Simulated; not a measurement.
# IrZnLi, PBE: a self-consistent calculation at fixed positions

Program: an electronic-structure code (development build), plane waves with its own PAW datasets. The cell is a known structure type with other elements put in, then strained and with its atoms displaced. It was generated, and needn't be a real material.

## Input

Lengths are in Å, energies in eV and positions fractional. Keys for the starting density, mixing and convergence are left out.

```yaml
crystal:
  lattice:
    - [0.028464, 2.495268, 2.597027]
    - [2.581375, 0.022065, 2.603427]
    - [2.581179, 2.501471, 0.022261]
  atoms:
    - { symbol: Ir, position: [0.006505, 0.00475, 0.000404] }
    - { symbol: Zn, position: [0.696838, 0.778833, 0.792012] }
    - { symbol: Li, position: [0.283093, 0.155844, 0.312085] }
kpoints:
  mp_grid: { grid: [6, 6, 6], shift: [0.0, 0.0, 0.5] }
magnetization:
  spin_polarized: false
scf:
  occupations: { method: fermi_dirac }
  lower_state_search: "off"
hamiltonian:
  pseudopotentials: { kind: paw }
  xc: pbe
basis:
  ecutwfc: 420
```

## Result

- Free energy: -15454.0243 eV per cell, -5151.3414 eV per atom (its zero depends on the PAW datasets)
- Energy extrapolated to zero smearing: -15454.0097 eV per cell
- Valence electrons: 32
- k-points at the start of the run: 108
- Spin: not polarised

Electrons near each atom are the smooth valence density's integral over a sphere (radii in Å: Ir 1.40, Zn 1.40, Li 1.40). The spheres may overlap, only waves up to 11 Å⁻¹ are summed, and the values aren't ionic charges.

| Atom | Electrons |
|---|---|
| Ir 1 | 16.87 |
| Zn 2 | 13.12 |
| Li 3 | 5.05 |

Long-wave Fourier components of the smooth valence density, as its integral over the cell times exp(-iG·r), in electrons:

| h k l | d, Å | Re | Im |
|---|---|---|---|
| 1 1 1 | 2.969 | 8.98 | -7.15 |
| 0 0 1 | 2.935 | 11.3 | 6.29 |
| 0 1 0 | 2.934 | 12.4 | 6.33 |
| 1 0 0 | 2.925 | 6.66 | 5.58 |
| 1 1 0 | 2.589 | -0.69 | -2.46 |
| 0 1 1 | 2.567 | -0.14 | 2.70 |
| 1 0 1 | 2.487 | -0.75 | 0.07 |
| 1 2 1 | 1.833 | 11.6 | -1.41 |
| 1 0 -1 | 1.813 | 10.8 | 3.34 |
| 2 1 1 | 1.799 | 11.5 | 0.47 |
| 1 1 2 | 1.796 | 11.2 | -2.98 |
| 0 1 -1 | 1.788 | 11.1 | 1.50 |
| 1 -1 0 | 1.776 | 10.4 | 1.78 |
| 2 2 1 | 1.563 | 3.44 | 3.32 |

This state isn't known to be the ground state.
